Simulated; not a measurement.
# RbMnCl3, a composed functional: a self-consistent calculation at fixed positions

Program: an electronic-structure code (development build), plane waves with its own PAW datasets. The cell is a known structure type with other elements put in, at an estimated volume. It was generated, and needn't be a real material.

## Input

Lengths are in Å, energies in eV and positions fractional. Keys for the starting density, mixing and convergence are left out.

```yaml
crystal:
  lattice:
    - [4.99603372, 0.0, 0.0]
    - [0.0, 4.99603372, 0.0]
    - [0.0, 0.0, 4.99603372]
  atoms:
    - { symbol: Rb, position: [0.0, 0.0, 0.0] }
    - { symbol: Mn, position: [0.5, 0.5, 0.5], spin: 4.5 }
    - { symbol: Cl, position: [0.0, 0.5, 0.5] }
    - { symbol: Cl, position: [0.5, 0.0, 0.5] }
    - { symbol: Cl, position: [0.5, 0.5, 0.0] }
kpoints:
  mp_grid: { grid: [2, 2, 2], shift: [0, 0, 0] }
magnetization:
  spin_polarized: true
scf:
  occupations: { method: fermi_dirac, width: 0.045 }
hamiltonian:
  pseudopotentials: { kind: paw }
  xc: { exchange: pbesol, correlation: pbesol, exx: { coeff: 0.292 } }
basis:
  ecutwfc: 420
```

## Result

The hybrid ran on the mesh above. Its free energy and density were then corrected to a 4×4×4 mesh, by adding the change that a PBEsol run showed between the two meshes.

- Free energy: -10327.9656 eV per cell, -2065.5931 eV per atom (its zero depends on the PAW datasets)
- Valence electrons: 45
- k-points at the start of the run: 4
- Spin: collinear
- Total spin moment of the cell: about 5.0 μB

Electrons near each atom are the smooth valence density's integral over a sphere (radii in Å: Rb 1.40, Mn 1.40, Cl 1.28). The spheres may overlap, only waves up to 11 Å⁻¹ are summed, and the values aren't ionic charges. The spin moments are the program's own, from other spheres that don't overlap.

| Atom | Electrons | Spin moment, μB |
|---|---|---|
| Rb 1 | 7.44 | 0.00 |
| Mn 2 | 13.90 | 4.50 |
| Cl 3 | 6.28 | 0.05 |
| Cl 4 | 6.28 | 0.05 |
| Cl 5 | 6.28 | 0.05 |

Long-wave Fourier components of the smooth valence density, as the integral over the cell of the density times exp(-iG·r), in electrons:

| h k l | d, Å | Re | Im |
|---|---|---|---|
| 0 0 1 | 4.996 | -11.7 | 0.00 |
| 0 1 0 | 4.996 | -11.7 | 0.00 |
| 1 0 0 | 4.996 | -11.7 | 0.00 |
| 0 1 1 | 3.533 | 11.8 | 0.00 |
| 0 1 -1 | 3.533 | 11.8 | 0.00 |
| 1 0 1 | 3.533 | 11.8 | 0.00 |
| 1 0 -1 | 3.533 | 11.8 | 0.00 |
| 1 1 0 | 3.533 | 11.8 | 0.00 |
| 1 -1 0 | 3.533 | 11.8 | 0.00 |
| 1 1 1 | 2.885 | 3.89 | 0.00 |
| 1 1 -1 | 2.885 | 3.89 | 0.00 |
| 1 -1 1 | 2.885 | 3.89 | 0.00 |
| 1 -1 -1 | 2.885 | 3.89 | 0.00 |
| 0 0 2 | 2.498 | 20.0 | 0.00 |

This state isn't known to be the ground state. The atoms' spin moments are those before the correction to the finer mesh.
